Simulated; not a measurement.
# Bi4La2Au2, HSE06: a self-consistent calculation at fixed positions

Program: an electronic-structure code (development build), plane waves with its own PAW datasets. The cell is strained, with displaced atoms. It was generated, and needn't be a real material.

## Input

Lengths are in Å, energies in eV and positions fractional. Keys for the starting density, mixing and convergence are left out.

```yaml
crystal:
  lattice:
    - [4.637559, -0.018881, -0.021315]
    - [-0.018881, 4.593435, 0.056891]
    - [-0.04581, 0.122274, 9.612296]
  atoms:
    - { symbol: Bi, position: [0.259826, 0.249811, 0.831621] }
    - { symbol: Bi, position: [0.769027, 0.761842, 0.176867] }
    - { symbol: La, position: [0.752206, 0.756406, 0.763041] }
    - { symbol: La, position: [0.240936, 0.255992, 0.232471] }
    - { symbol: Bi, position: [0.743277, 0.249679, 0.481443] }
    - { symbol: Bi, position: [0.25242, 0.750365, 0.502678] }
    - { symbol: Au, position: [0.728378, 0.24993, 0.015029] }
    - { symbol: Au, position: [0.223259, 0.773386, 0.994331] }
kpoints:
  mp_grid: { grid: [2, 3, 1], shift: [0, 0, 0] }
magnetization:
  spin_polarized: false
scf:
  occupations: { method: fermi_dirac }
hamiltonian:
  pseudopotentials: { kind: paw }
  xc: hse06
basis:
  ecutwfc: 420
```

## Result

The hybrid ran on the mesh above. Its free energy and density were then corrected to a 4×4×2 mesh, by adding the change that a PBE run showed between the two meshes.

- Free energy: -88419.8693 eV per cell, -11052.4837 eV per atom (its zero depends on the PAW datasets)
- Valence electrons: 120
- k-points at the start of the run: 4
- Spin: not polarised

Electrons near each atom are the smooth valence density's integral over a sphere (radii in Å: Bi 1.40, La 1.40, Au 1.40). The spheres may overlap, only waves up to 11 Å⁻¹ are summed, and the values aren't ionic charges.

| Atom | Electrons |
|---|---|
| Bi 1 | 13.03 |
| Bi 2 | 13.04 |
| La 3 | 8.19 |
| La 4 | 8.25 |
| Bi 5 | 12.90 |
| Bi 6 | 12.89 |
| Au 7 | 18.05 |
| Au 8 | 18.05 |

Long-wave Fourier components of the smooth valence density, as its integral over the cell times exp(-iG·r), in electrons:

| h k l | d, Å | Re | Im |
|---|---|---|---|
| 0 0 1 | 9.610 | 23.1 | -2.77 |
| 0 0 2 | 4.805 | 26.6 | 0.71 |
| 1 0 0 | 4.637 | 0.98 | -0.02 |
| 0 1 0 | 4.592 | 3.15 | -0.24 |
| 1 0 -1 | 4.192 | -8.09 | 1.04 |
| 0 1 1 | 4.184 | 5.37 | -0.98 |
| 1 0 1 | 4.162 | 10.8 | -2.22 |
| 0 1 -1 | 4.104 | -0.55 | -0.70 |
| 0 1 2 | 3.362 | 13.2 | -0.82 |
| 1 0 -2 | 3.352 | -14.4 | -0.22 |
| 1 0 2 | 3.321 | 12.8 | -2.08 |
| 0 1 -2 | 3.279 | -9.96 | -0.18 |
| 1 -1 0 | 3.276 | -15.6 | -6.26 |
| 1 1 0 | 3.250 | 16.3 | 4.54 |

This state isn't known to be the ground state.
